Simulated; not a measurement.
# HoS2Rb, r2SCAN0: a self-consistent calculation at fixed positions

Program: an electronic-structure code (development build), plane waves with its own PAW datasets. The cell is a known structure type with other elements put in, at an estimated volume. It was generated, and needn't be a real material.

## Input

Lengths are in Å, energies in eV and positions fractional. Keys for the starting density, mixing and convergence are left out.

```yaml
crystal:
  lattice:
    - [4.041092, 0.0, 0.0]
    - [-2.020546, 3.49969, 0.0]
    - [0.0, -2.333123, 7.629162]
  atoms:
    - { symbol: Ho, position: [0.5, 0.0, 0.5], spin: 4.0 }
    - { symbol: S, position: [0.2311, 0.4622, 0.6933] }
    - { symbol: S, position: [0.7689, 0.5378, 0.3067] }
    - { symbol: Rb, position: [0.0, 0.0, 0.0] }
kpoints:
  mp_grid: { grid: [3, 3, 1], shift: [0, 0, 0] }
magnetization:
  spin_polarized: true
scf:
  occupations: { method: gaussian, width: 0.0328 }
hamiltonian:
  pseudopotentials: { kind: paw }
  xc: r2scan0
basis:
  ecutwfc: 500
```

## Result

The hybrid ran on the mesh above. Its free energy and density were then corrected to a 5×5×3 mesh, by adding the change that an r2SCAN run showed between the two meshes.

- Free energy: -16426.1070 eV per cell, -4106.5268 eV per atom (its zero depends on the PAW datasets)
- Valence electrons: 42
- Spin: collinear
- Total spin moment of the cell: about 4.0 μB

Electrons near each atom are the smooth valence density's integral over a sphere (radii in Å: Ho 1.40, S 1.32, Rb 1.40). The spheres may overlap, only waves up to 11 Å⁻¹ are summed, and the values aren't ionic charges. The spin moments are the program's own, from other spheres that don't overlap.

| Atom | Electrons | Spin moment, μB |
|---|---|---|
| Ho 1 | 18.64 | 4.01 |
| S 2 | 5.43 | -0.02 |
| S 3 | 5.43 | -0.02 |
| Rb 4 | 7.49 | 0.00 |

Long-wave Fourier components of the smooth valence density, as its integral over the cell times exp(-iG·r), in electrons:

| h k l | d, Å | Re | Im |
|---|---|---|---|
| 0 0 1 | 7.629 | -15.2 | 0.00 |
| 0 0 2 | 3.815 | 14.9 | 0.00 |
| 0 1 -1 | 3.459 | -8.81 | 0.00 |
| 1 0 0 | 3.459 | -8.80 | 0.00 |
| 1 -1 0 | 3.459 | -8.80 | 0.00 |
| 0 1 0 | 3.347 | 12.8 | 0.00 |
| 1 0 -1 | 3.347 | 12.8 | 0.00 |
| 1 -1 1 | 3.347 | 12.8 | 0.00 |
| 0 1 -2 | 2.986 | 22.3 | 0.00 |
| 1 0 1 | 2.986 | 22.3 | 0.00 |
| 1 -1 -1 | 2.986 | 22.3 | 0.00 |
| 1 0 -2 | 2.780 | -6.29 | 0.00 |
| 1 -1 2 | 2.780 | -6.29 | 0.00 |
| 0 1 1 | 2.780 | -6.29 | 0.00 |

This state isn't known to be the ground state. A hybrid can settle in a wrong state on a partly filled d or f shell, so these values are doubtful.
